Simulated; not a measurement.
# O8Cr2Tl2, a composed functional: a self-consistent calculation at fixed positions

Program: an electronic-structure code (development build), plane waves with its own PAW datasets. The cell is a known structure type with other elements put in, at an estimated volume. It was generated, and needn't be a real material.

## Input

Lengths are in Å, energies in eV and positions fractional. Keys for the starting density, mixing and convergence are left out.

```yaml
crystal:
  lattice:
    - [5.129456, 3.126026, 0.0]
    - [5.129456, -3.126026, 0.0]
    - [0.175761, 0.0, -5.058311]
  atoms:
    - { symbol: O, position: [0.1249, 0.1249, 0.218] }
    - { symbol: O, position: [0.8751, 0.8751, 0.782] }
    - { symbol: Cr, position: [0.253, 0.253, 0.495] }
    - { symbol: Cr, position: [0.747, 0.747, 0.505] }
    - { symbol: O, position: [0.3786, 0.918, 0.7067] }
    - { symbol: O, position: [0.082, 0.6214, 0.2933] }
    - { symbol: O, position: [0.6214, 0.082, 0.2933] }
    - { symbol: O, position: [0.918, 0.3786, 0.7067] }
    - { symbol: O, position: [0.4104, 0.4104, 0.755] }
    - { symbol: O, position: [0.5896, 0.5896, 0.245] }
    - { symbol: Tl, position: [0.7737, 0.2263, 0.0] }
    - { symbol: Tl, position: [0.2263, 0.7737, 0.0] }
kpoints:
  mp_grid: { grid: [4, 4, 4], shift: [0.5, 0.5, 0.5] }
magnetization:
  spin_polarized: false
scf:
  occupations: { method: fermi_dirac, width: 0.0895 }
  lower_state_search: "off"
hamiltonian:
  pseudopotentials: { kind: paw }
  xc: { exchange: r2scan, correlation: pbesol }
basis:
  ecutwfc: 500
```

## Result

- Free energy: -34265.1428 eV per cell, -2855.4286 eV per atom (its zero depends on the PAW datasets)
- Energy extrapolated to zero smearing: -34265.0422 eV per cell
- Valence electrons: 102
- k-points at the start of the run: 20
- Spin: not polarised

Electrons near each atom are the smooth valence density's integral over a sphere (radii in Å: O 0.95, Cr 1.40, Tl 1.40). The spheres may overlap, only waves up to 11 Å⁻¹ are summed, and the values aren't ionic charges.

| Atom | Electrons |
|---|---|
| O 1 | 5.60 |
| O 2 | 5.60 |
| Cr 3 | 13.18 |
| Cr 4 | 13.18 |
| O 5 | 5.59 |
| O 6 | 5.59 |
| O 7 | 5.59 |
| O 8 | 5.59 |
| O 9 | 5.51 |
| O 10 | 5.51 |
| Tl 11 | 11.38 |
| Tl 12 | 11.38 |

Long-wave Fourier components of the smooth valence density, as its integral over the cell times exp(-iG·r), in electrons:

| h k l | d, Å | Re | Im |
|---|---|---|---|
| 0 1 0 | 5.338 | 2.65 | 0.00 |
| 1 0 0 | 5.338 | 2.65 | 0.00 |
| 1 1 0 | 5.126 | -4.90 | 0.00 |
| 0 0 1 | 5.058 | -6.70 | 0.00 |
| 0 1 1 | 3.705 | 3.29 | 0.00 |
| 1 0 1 | 3.705 | 3.29 | 0.00 |
| 1 1 1 | 3.665 | 37.6 | 0.00 |
| 0 1 -1 | 3.639 | 3.82 | 0.00 |
| 1 0 -1 | 3.639 | 3.82 | 0.00 |
| 1 1 -1 | 3.540 | 37.6 | 0.00 |
| 1 -1 0 | 3.126 | 5.53 | 0.00 |
| 1 2 0 | 2.999 | -4.30 | 0.00 |
| 2 1 0 | 2.999 | -4.30 | 0.00 |
| 0 2 0 | 2.669 | -20.2 | 0.00 |

This state isn't known to be the ground state.
